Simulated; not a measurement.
# Pd2YbSi2, PBE +U: a self-consistent calculation at fixed positions

Program: an electronic-structure code (development build), plane waves with its own PAW datasets. The cell matches entry 1539165 of the Crystallography Open Database, at 1.015 times its volume per atom.

## Input

Lengths are in Å, energies in eV and positions fractional. Keys for the starting density, mixing and convergence are left out.

```yaml
crystal:
  lattice:
    - [-2.05505187, 2.05505187, 4.95121788]
    - [2.05505187, -2.05505187, 4.95121788]
    - [2.05505187, 2.05505187, -4.95121788]
  atoms:
    - { symbol: Pd, position: [0.75, 0.25, 0.5] }
    - { symbol: Pd, position: [0.25, 0.75, 0.5] }
    - { symbol: Yb, position: [0.0, 0.0, 0.0] }
    - { symbol: Si, position: [0.375, 0.375, 0.0] }
    - { symbol: Si, position: [0.625, 0.625, 0.0] }
kpoints:
  mp_grid: { grid: [5, 5, 6], shift: [0.0, 0.0, 0.5] }
magnetization:
  spin_polarized: true
scf:
  occupations: { method: fermi_dirac, width: 0.0105 }
hamiltonian:
  pseudopotentials: { kind: paw }
  xc: pbe
  hubbard:
    projectors: all-electron-ortho-atomic
    sites: [{ species: Yb, l: f, u_eff: 5.73 }]
basis:
  ecutwfc: 420
```

## Result

- Free energy: -29015.7826 eV per cell, -5803.1565 eV per atom (its zero depends on the PAW datasets)
- Energy extrapolated to zero smearing: -29015.7822 eV per cell
- Valence electrons: 68
- k-points at the start of the run: 45
- Spin: collinear, with every site's spin moment under 0.01 μB

Electrons near each atom are the smooth valence density's integral over a sphere (radii in Å: Pd 1.40, Yb 1.40, Si 1.40). The spheres may overlap, only waves up to 11 Å⁻¹ are summed, and the values aren't ionic charges.

| Atom | Electrons |
|---|---|
| Pd 1 | 17.67 |
| Pd 2 | 17.67 |
| Yb 3 | 22.14 |
| Si 4 | 3.77 |
| Si 5 | 3.77 |

Eigenvalues of the Hubbard occupation matrices (spin up; spin down):

- Yb 3 4f: 0.99 0.99 0.99 0.99 0.99 1.00 1.00; 0.99 0.99 0.99 0.99 0.99 1.00 1.00

Long-wave Fourier components of the smooth valence density, as its integral over the cell times exp(-iG·r), in electrons:

| h k l | d, Å | Re | Im |
|---|---|---|---|
| 1 1 -1 | 4.951 | -9.88 | 0.00 |
| 0 1 0 | 3.796 | 16.0 | 0.00 |
| 0 1 -1 | 3.796 | 16.0 | 0.00 |
| 1 0 0 | 3.796 | 16.0 | 0.00 |
| 1 0 -1 | 3.796 | 16.0 | 0.00 |
| 0 0 1 | 2.906 | -4.55 | 0.00 |
| 1 -1 0 | 2.906 | -4.56 | 0.00 |
| 1 2 -2 | 2.574 | 15.8 | 0.00 |
| 1 2 -1 | 2.574 | 15.8 | 0.00 |
| 2 1 -2 | 2.574 | 15.8 | 0.00 |
| 2 1 -1 | 2.574 | 15.8 | 0.00 |
| 0 2 -1 | 2.506 | 34.3 | 0.00 |
| 1 1 0 | 2.506 | 34.3 | 0.00 |
| 1 1 -2 | 2.506 | 34.3 | 0.00 |

This state isn't known to be the ground state.
